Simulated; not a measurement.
# Ga2MnCo, PBEsol with spin-orbit coupling: a self-consistent calculation at fixed positions

Program: an electronic-structure code (development build), plane waves with its own PAW datasets. The cell is strained, with displaced atoms. It was generated, and needn't be a real material.

## Input

Lengths are in Å, energies in eV and positions fractional. Keys for the starting density, mixing and convergence are left out.

```yaml
crystal:
  lattice:
    - [-0.001127, 2.893448, 2.883847]
    - [2.874638, 0.015231, 2.867489]
    - [2.887172, 2.889624, 0.002697]
  atoms:
    - { symbol: Ga, position: [0.241556, 0.268303, 0.242907] }
    - { symbol: Ga, position: [0.718069, 0.739482, 0.778498] }
    - { symbol: Mn, position: [0.469173, 0.475647, 0.510417], spin: 4.5, spin_axis: [0.80988, -0.43276, 0.39599] }
    - { symbol: Co, position: [0.973741, 0.984018, 0.012036], spin: 3, spin_axis: [0.80988, -0.43276, 0.39599] }
kpoints:
  mp_grid: { grid: [5, 5, 5], shift: [0.5, 0.5, 0.0] }
magnetization:
  noncollinear: true
  spin_orbit: true
scf:
  occupations: { method: fermi_dirac }
hamiltonian:
  pseudopotentials: { kind: paw_fr }
  xc: pbesol
basis:
  ecutwfc: 420
```

## Result

- Free energy: -16449.1598 eV per cell, -4112.2899 eV per atom (its zero depends on the PAW datasets)
- Energy extrapolated to zero smearing: -16449.0753 eV per cell
- Valence electrons: 58
- k-points at the start of the run: 125
- Spin: spinor wavefunctions
- Total spin moment of the cell: about (1.3, -1.2, 0.2) μB

Electrons near each atom are the smooth valence density's integral over a sphere (radii in Å: Ga 1.40, Mn 1.40, Co 1.39). The spheres may overlap, only waves up to 11 Å⁻¹ are summed, and the values aren't ionic charges. The spin moments are the program's own, under a smooth weight round each atom that overlaps its neighbours', so an atom can show some of a neighbour's spin and they needn't add up to the total.

| Atom | Electrons | Spin moment (x, y, z), μB |
|---|---|---|
| Ga 1 | 12.56 | 0.01, -0.01, 0.00 |
| Ga 2 | 12.52 | 0.01, -0.01, 0.00 |
| Mn 3 | 14.83 | 1.21, -1.12, 0.19 |
| Co 4 | 16.98 | 0.00, 0.00, 0.00 |

Long-wave Fourier components of the smooth valence density, as its integral over the cell times exp(-iG·r), in electrons:

| h k l | d, Å | Re | Im |
|---|---|---|---|
| 1 0 0 | 3.334 | 0.81 | -0.14 |
| 1 1 1 | 3.332 | 3.41 | -0.56 |
| 0 0 1 | 3.328 | 4.33 | -0.43 |
| 0 1 0 | 3.308 | 0.52 | -0.32 |
| 1 0 1 | 2.884 | 4.70 | 1.36 |
| 0 1 1 | 2.881 | 4.82 | 2.86 |
| 1 1 0 | 2.874 | 4.06 | 4.96 |
| 2 1 1 | 2.043 | 29.6 | 9.11 |
| 1 1 2 | 2.042 | 31.1 | 2.28 |
| 1 0 -1 | 2.040 | 30.3 | 6.92 |
| 1 -1 0 | 2.034 | 31.1 | 3.05 |
| 1 2 1 | 2.030 | 30.0 | 6.10 |
| 0 1 -1 | 2.029 | 30.6 | 3.91 |
| 2 1 2 | 1.743 | 2.01 | -0.24 |

This state isn't known to be the ground state.
